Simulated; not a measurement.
# Ga2Ba2Sb2, PBE: a self-consistent calculation at fixed positions

Program: an electronic-structure code (development build), plane waves with its own PAW datasets. The cell is a known structure type with other elements put in, at an estimated volume. It was generated, and needn't be a real material.

## Input

Lengths are in Å, energies in eV and positions fractional. Keys for the starting density, mixing and convergence are left out.

```yaml
crystal:
  lattice:
    - [4.670997, 0.0, 0.0]
    - [-2.335499, 4.045206, 0.0]
    - [0.0, 0.0, 9.15106]
  atoms:
    - { symbol: Ga, position: [0.0, 0.0, 0.0] }
    - { symbol: Ga, position: [0.0, 0.0, 0.5] }
    - { symbol: Ba, position: [0.3333, 0.6667, 0.25] }
    - { symbol: Ba, position: [0.6666, 0.3333, 0.75] }
    - { symbol: Sb, position: [0.3333, 0.6667, 0.75] }
    - { symbol: Sb, position: [0.6666, 0.3333, 0.25] }
kpoints:
  mp_grid: { grid: [5, 5, 2], shift: [0.0, 0.0, 0.0] }
magnetization:
  spin_polarized: false
scf:
  occupations: { method: fermi_dirac }
  lower_state_search: "off"
hamiltonian:
  pseudopotentials: { kind: paw }
  xc: pbe
basis:
  ecutwfc: 420
```

## Result

- Free energy: -32429.1073 eV per cell, -5404.8512 eV per atom (its zero depends on the PAW datasets)
- Energy extrapolated to zero smearing: -32429.0639 eV per cell
- Valence electrons: 76
- k-points at the start of the run: 18
- Spin: not polarised

Electrons near each atom are the smooth valence density's integral over a sphere (radii in Å: Ga 1.40, Ba 1.40, Sb 1.40). The spheres may overlap, only waves up to 11 Å⁻¹ are summed, and the values aren't ionic charges.

| Atom | Electrons |
|---|---|
| Ga 1 | 11.65 |
| Ga 2 | 11.65 |
| Ba 3 | 7.74 |
| Ba 4 | 7.74 |
| Sb 5 | 13.44 |
| Sb 6 | 13.44 |

Long-wave Fourier components of the smooth valence density, as its integral over the cell times exp(-iG·r), in electrons:

| h k l | d, Å | Re | Im |
|---|---|---|---|
| 0 0 2 | 4.575 | -14.1 | 0.00 |
| 0 1 0 | 4.045 | 4.55 | 0.00 |
| 1 0 0 | 4.045 | 4.54 | -0.01 |
| 1 -1 0 | 4.045 | 4.54 | -0.01 |
| 0 1 1 | 3.700 | -9.85 | 0.00 |
| 0 1 -1 | 3.700 | 9.85 | 0.00 |
| 1 0 1 | 3.700 | 9.85 | 0.00 |
| 1 0 -1 | 3.700 | -9.85 | 0.00 |
| 1 -1 1 | 3.700 | -9.85 | 0.00 |
| 1 -1 -1 | 3.700 | 9.85 | 0.00 |
| 0 1 2 | 3.031 | 30.6 | 0.00 |
| 0 1 -2 | 3.031 | 30.6 | 0.00 |
| 1 0 2 | 3.031 | 30.6 | 0.00 |
| 1 0 -2 | 3.031 | 30.6 | 0.00 |

This state isn't known to be the ground state.
